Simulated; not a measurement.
# Tb2Ge4H4, PBE: a self-consistent calculation at fixed positions

Program: an electronic-structure code (development build), plane waves with its own PAW datasets. The cell is a known structure type with other elements put in, at an estimated volume. It was generated, and needn't be a real material.

## Input

Lengths are in Å, energies in eV and positions fractional. Keys for the starting density, mixing and convergence are left out.

```yaml
crystal:
  lattice:
    - [1.94523396, 5.83570291, -4.93910657]
    - [3.89046894, 0.0, 0.0]
    - [-1.94523396, 1.94523498, 4.93910657]
  atoms:
    - { symbol: Tb, position: [0.0, 0.0, 0.0] }
    - { symbol: Tb, position: [0.5, 0.0, 0.5] }
    - { symbol: Ge, position: [0.31375, 0.3725, 0.05875] }
    - { symbol: Ge, position: [0.81375, 0.3725, 0.55875] }
    - { symbol: Ge, position: [0.18625, 0.6275, 0.44125] }
    - { symbol: Ge, position: [0.68625, 0.6275, 0.94125] }
    - { symbol: H, position: [0.125, 0.25, 0.625] }
    - { symbol: H, position: [0.625, 0.25, 0.125] }
    - { symbol: H, position: [0.375, 0.75, 0.875] }
    - { symbol: H, position: [0.875, 0.75, 0.375] }
kpoints:
  mp_grid: { grid: [3, 5, 4], shift: [0.0, 0.0, 0.0] }
magnetization:
  spin_polarized: true
scf:
  occupations: { method: fermi_dirac }
hamiltonian:
  pseudopotentials: { kind: paw }
  xc: pbe
basis:
  ecutwfc: 420
```

## Result

- Free energy: -37128.7828 eV per cell, -3712.8783 eV per atom (its zero depends on the PAW datasets)
- Energy extrapolated to zero smearing: -37128.5871 eV per cell
- Valence electrons: 98
- k-points at the start of the run: 31
- Spin: collinear
- Total spin moment of the cell: about 11.7 μB

Electrons near each atom are the smooth valence density's integral over a sphere (radii in Å: Tb 1.40, Ge 1.40, H 0.66). The spheres may overlap, only waves up to 11 Å⁻¹ are summed, and the values aren't ionic charges. The spin moments are the program's own, from other spheres that don't overlap.

| Atom | Electrons | Spin moment, μB |
|---|---|---|
| Tb 1 | 16.79 | 5.80 |
| Tb 2 | 16.79 | 5.80 |
| Ge 3 | 12.91 | -0.01 |
| Ge 4 | 12.91 | -0.01 |
| Ge 5 | 12.91 | -0.01 |
| Ge 6 | 12.91 | -0.01 |
| H 7 | 0.52 | 0.00 |
| H 8 | 0.52 | 0.00 |
| H 9 | 0.52 | 0.00 |
| H 10 | 0.52 | 0.00 |

Long-wave Fourier components of the smooth valence density, as its integral over the cell times exp(-iG·r), in electrons:

| h k l | d, Å | Re | Im |
|---|---|---|---|
| 1 0 -1 | 4.939 | 25.8 | 0.00 |
| 1 0 1 | 3.620 | -3.57 | 0.00 |
| 0 1 0 | 3.620 | -3.55 | 0.00 |
| 1 1 -1 | 3.620 | -3.56 | 0.00 |
| 2 0 0 | 3.620 | -3.56 | 0.00 |
| 1 -1 1 | 2.751 | 55.5 | 0.00 |
| 2 1 0 | 2.751 | 55.4 | 0.00 |
| 0 0 2 | 2.513 | 45.4 | 0.00 |
| 1 -1 -1 | 2.513 | 45.4 | 0.00 |
| 2 1 -2 | 2.513 | 45.4 | 0.00 |
| 3 0 -1 | 2.513 | 45.4 | 0.00 |
| 2 0 -2 | 2.470 | -12.4 | 0.00 |
| 1 1 1 | 2.403 | 20.0 | 0.00 |
| 0 1 -2 | 2.403 | 20.0 | 0.00 |

This state isn't known to be the ground state. An open f shell has many self-consistent states, and a run often ends in a higher one.
